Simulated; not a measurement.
# HgMn2Be2O6, r2SCAN: a self-consistent calculation at fixed positions

Program: an electronic-structure code (development build), plane waves with its own PAW datasets. The cell is a crystal's, with a point defect. It was generated, and needn't be a real material.

## Input

Lengths are in Å, energies in eV and positions fractional. Keys for the starting density, mixing and convergence are left out.

```yaml
crystal:
  lattice:
    - [2.342255, 4.356653, -0.072726]
    - [2.594958, -4.50293, -0.103204]
    - [1.843931, -0.066858, -5.112477]
  atoms:
    - { symbol: Hg, position: [0.004143, 0.968132, 0.006166] }
    - { symbol: Mn, position: [0.653998, 0.334288, 0.028316] }
    - { symbol: Mn, position: [0.301257, 0.638298, 0.013642] }
    - { symbol: Be, position: [0.842381, 0.126828, 0.474542] }
    - { symbol: Be, position: [0.188551, 0.815316, 0.531556] }
    - { symbol: O, position: [0.670395, 0.965712, 0.22635] }
    - { symbol: O, position: [0.064061, 0.371128, 0.775823] }
    - { symbol: O, position: [0.368626, 0.073712, 0.797027] }
    - { symbol: O, position: [0.930697, 0.611451, 0.201171] }
    - { symbol: O, position: [0.733089, 0.725331, 0.778806] }
    - { symbol: O, position: [0.186527, 0.154628, 0.215702] }
kpoints:
  mp_grid: { grid: [5, 4, 4], shift: [0.5, 0.5, 0.0] }
magnetization:
  spin_polarized: false
scf:
  occupations: { method: gaussian, width: 0.0197 }
  lower_state_search: "off"
hamiltonian:
  pseudopotentials: { kind: paw }
  xc: r2scan
basis:
  ecutwfc: 500
```

## Result

- Free energy: -25215.2246 eV per cell, -2292.2931 eV per atom (its zero depends on the PAW datasets)
- Energy extrapolated to zero smearing: -25215.2240 eV per cell
- Valence electrons: 90
- k-points at the start of the run: 40
- Spin: not polarised

Electrons near each atom are the smooth valence density's integral over a sphere (radii in Å: Hg 1.40, Mn 1.40, Be 1.31, O 0.95). The spheres may overlap, only waves up to 11 Å⁻¹ are summed, and the values aren't ionic charges.

| Atom | Electrons |
|---|---|
| Hg 1 | 21.36 |
| Mn 2 | 15.22 |
| Mn 3 | 14.93 |
| Be 4 | 1.70 |
| Be 5 | 1.29 |
| O 6 | 5.82 |
| O 7 | 5.67 |
| O 8 | 5.95 |
| O 9 | 5.98 |
| O 10 | 5.72 |
| O 11 | 6.01 |

Long-wave Fourier components of the smooth valence density, as its integral over the cell times exp(-iG·r), in electrons:

| h k l | d, Å | Re | Im |
|---|---|---|---|
| 0 0 1 | 5.043 | 46.8 | -3.87 |
| 1 -1 0 | 4.424 | 6.10 | -4.98 |
| 0 1 0 | 4.158 | 5.96 | 1.17 |
| 1 0 0 | 3.983 | 9.75 | -0.61 |
| 0 1 1 | 3.929 | 0.74 | -1.13 |
| 1 0 1 | 3.771 | 8.24 | -4.21 |
| 1 -1 -1 | 3.332 | 4.66 | -6.29 |
| 1 -1 1 | 3.320 | 2.19 | -3.80 |
| 0 1 -1 | 2.778 | 0.53 | 3.58 |
| 1 0 -1 | 2.728 | 0.85 | 0.01 |
| 0 1 2 | 2.579 | -3.32 | 4.91 |
| 1 -2 0 | 2.541 | 27.6 | -5.57 |
| 1 0 2 | 2.530 | 1.60 | -3.98 |
| 0 0 2 | 2.522 | 7.26 | -5.81 |

This state isn't known to be the ground state.
